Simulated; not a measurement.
# Bi2Sb3Cl8S2, a composed functional: a self-consistent calculation at fixed positions

Program: an electronic-structure code (development build), plane waves with its own PAW datasets. The cell is a known structure type with other elements put in, then strained and with its atoms displaced. It was generated, and needn't be a real material.

## Input

Lengths are in Å, energies in eV and positions fractional. Keys for the starting density, mixing and convergence are left out.

```yaml
crystal:
  lattice:
    - [-0.284038, 7.454886, 0.001528]
    - [6.770616, -3.9763, -0.153977]
    - [4.450876, -0.161452, -8.452127]
  atoms:
    - { symbol: Bi, position: [0.133521, 0.282062, 0.556214] }
    - { symbol: Bi, position: [0.889746, 0.750356, 0.424594] }
    - { symbol: Sb, position: [0.473524, 0.479698, 0.992068] }
    - { symbol: Sb, position: [0.008355, 0.515136, 0.991286] }
    - { symbol: Sb, position: [0.497305, 0.995226, 0.001839] }
    - { symbol: Cl, position: [0.764361, 0.011506, 0.491955] }
    - { symbol: Cl, position: [0.24815, 0.991448, 0.4972] }
    - { symbol: Cl, position: [0.482814, 0.385375, 0.71503] }
    - { symbol: Cl, position: [0.066874, 0.614858, 0.288062] }
    - { symbol: Cl, position: [0.529365, 0.632613, 0.282574] }
    - { symbol: Cl, position: [0.915741, 0.381698, 0.6954] }
    - { symbol: Cl, position: [0.947704, 0.914073, 0.848756] }
    - { symbol: Cl, position: [0.043224, 0.091856, 0.162651] }
    - { symbol: S, position: [0.629186, 0.250668, 0.121987] }
    - { symbol: S, position: [0.355959, 0.735528, 0.889808] }
kpoints:
  mp_grid: { grid: [3, 3, 2], shift: [0.5, 0.5, 0.0] }
magnetization:
  spin_polarized: false
scf:
  occupations: { method: fermi_dirac }
  lower_state_search: "off"
hamiltonian:
  pseudopotentials: { kind: paw }
  xc: { exchange: slater, correlation: pbe }
basis:
  ecutwfc: 420
```

## Result

- Free energy: -52726.0546 eV per cell, -3515.0703 eV per atom (its zero depends on the PAW datasets)
- Energy extrapolated to zero smearing: -52725.9553 eV per cell
- Valence electrons: 143
- k-points at the start of the run: 10
- Spin: not polarised

Electrons near each atom are the smooth valence density's integral over a sphere (radii in Å: Bi 1.40, Sb 1.40, Cl 1.28, S 1.32). The spheres may overlap, only waves up to 11 Å⁻¹ are summed, and the values aren't ionic charges.

| Atom | Electrons |
|---|---|
| Bi 1 | 12.52 |
| Bi 2 | 12.64 |
| Sb 3 | 12.95 |
| Sb 4 | 13.30 |
| Sb 5 | 12.96 |
| Cl 6 | 6.08 |
| Cl 7 | 6.09 |
| Cl 8 | 6.07 |
| Cl 9 | 6.09 |
| Cl 10 | 6.08 |
| Cl 11 | 6.08 |
| Cl 12 | 6.07 |
| Cl 13 | 6.17 |
| S 14 | 5.37 |
| S 15 | 5.64 |

Long-wave Fourier components of the smooth valence density, as its integral over the cell times exp(-iG·r), in electrons:

| h k l | d, Å | Re | Im |
|---|---|---|---|
| 0 0 1 | 8.347 | 12.4 | -1.39 |
| 1 -1 0 | 6.457 | 4.85 | 0.71 |
| 0 1 1 | 6.437 | 1.11 | -2.23 |
| 1 0 0 | 6.074 | 9.43 | -3.20 |
| 1 -1 -1 | 5.939 | -18.4 | 0.32 |
| 0 1 0 | 5.784 | -10.6 | 0.29 |
| 1 0 1 | 5.650 | -22.1 | -3.52 |
| 0 1 2 | 4.609 | -28.5 | -1.18 |
| 1 -1 1 | 4.549 | -26.1 | -0.97 |
| 1 0 -1 | 4.403 | -29.2 | -0.44 |
| 0 0 2 | 4.173 | 36.2 | 3.63 |
| 1 -1 -2 | 4.035 | -13.3 | -0.56 |
| 1 0 2 | 3.945 | -8.04 | -2.85 |
| 0 1 -1 | 3.942 | -21.5 | 3.57 |

This state isn't known to be the ground state.
